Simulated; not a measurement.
# Au5Eu, a composed functional: a self-consistent calculation at fixed positions

Program: an electronic-structure code (development build), plane waves with its own PAW datasets. The cell is strained, with displaced atoms. It was generated, and needn't be a real material.

## Input

Lengths are in Å, energies in eV and positions fractional. Keys for the starting density, mixing and convergence are left out.

```yaml
crystal:
  lattice:
    - [5.576652, -0.001301, 0.000266]
    - [-2.789452, 4.831925, 0.000713]
    - [0.000218, 0.000802, 4.570592]
  atoms:
    - { symbol: Au, position: [0.334566, 0.683361, 0.03339] }
    - { symbol: Au, position: [0.658741, 0.334044, 0.00425] }
    - { symbol: Eu, position: [0.999753, 0.001422, 0.024774] }
    - { symbol: Au, position: [0.470187, 0.99232, 0.506169] }
    - { symbol: Au, position: [0.500903, 0.492508, 0.486304] }
    - { symbol: Au, position: [0.995424, 0.504526, 0.534795] }
kpoints:
  mp_grid: { grid: [4, 4, 4], shift: [0.0, 0.0, 0.0] }
magnetization:
  spin_polarized: false
scf:
  occupations: { method: fermi_dirac }
  lower_state_search: "off"
hamiltonian:
  pseudopotentials: { kind: paw }
  xc: { exchange: slater, correlation: lyp }
basis:
  ecutwfc: 420
```

## Result

- Free energy: -72269.6687 eV per cell, -12044.9448 eV per atom (its zero depends on the PAW datasets)
- Energy extrapolated to zero smearing: -72269.1758 eV per cell
- Valence electrons: 112
- k-points at the start of the run: 36
- Spin: not polarised

Electrons near each atom are the smooth valence density's integral over a sphere (radii in Å: Au 1.40, Eu 1.40). The spheres may overlap, only waves up to 11 Å⁻¹ are summed, and the values aren't ionic charges.

| Atom | Electrons |
|---|---|
| Au 1 | 17.92 |
| Au 2 | 17.92 |
| Eu 3 | 14.63 |
| Au 4 | 17.94 |
| Au 5 | 17.93 |
| Au 6 | 17.91 |

Long-wave Fourier components of the smooth valence density, as the integral over the cell of the density times exp(-iG·r), in electrons:

| h k l | d, Å | Re | Im |
|---|---|---|---|
| 0 1 0 | 4.831 | -16.7 | 1.13 |
| 1 -1 0 | 4.831 | -18.5 | -4.97 |
| 1 0 0 | 4.829 | -18.6 | -2.70 |
| 0 0 1 | 4.571 | -2.47 | -2.98 |
| 0 1 1 | 3.321 | 13.2 | -1.62 |
| 1 -1 -1 | 3.320 | 7.61 | 6.28 |
| 1 -1 1 | 3.320 | 11.7 | -2.24 |
| 1 0 1 | 3.320 | 7.87 | 5.18 |
| 0 1 -1 | 3.320 | 9.25 | 1.47 |
| 1 0 -1 | 3.319 | 11.8 | -1.36 |
| 1 -2 0 | 2.790 | 19.6 | 4.02 |
| 1 1 0 | 2.788 | 20.0 | -2.91 |
| 2 -1 0 | 2.788 | 19.1 | 5.38 |
| 0 2 0 | 2.416 | 24.6 | 2.29 |

This state isn't known to be the ground state. Spin polarisation was switched off, and a magnetic state may lie much lower.
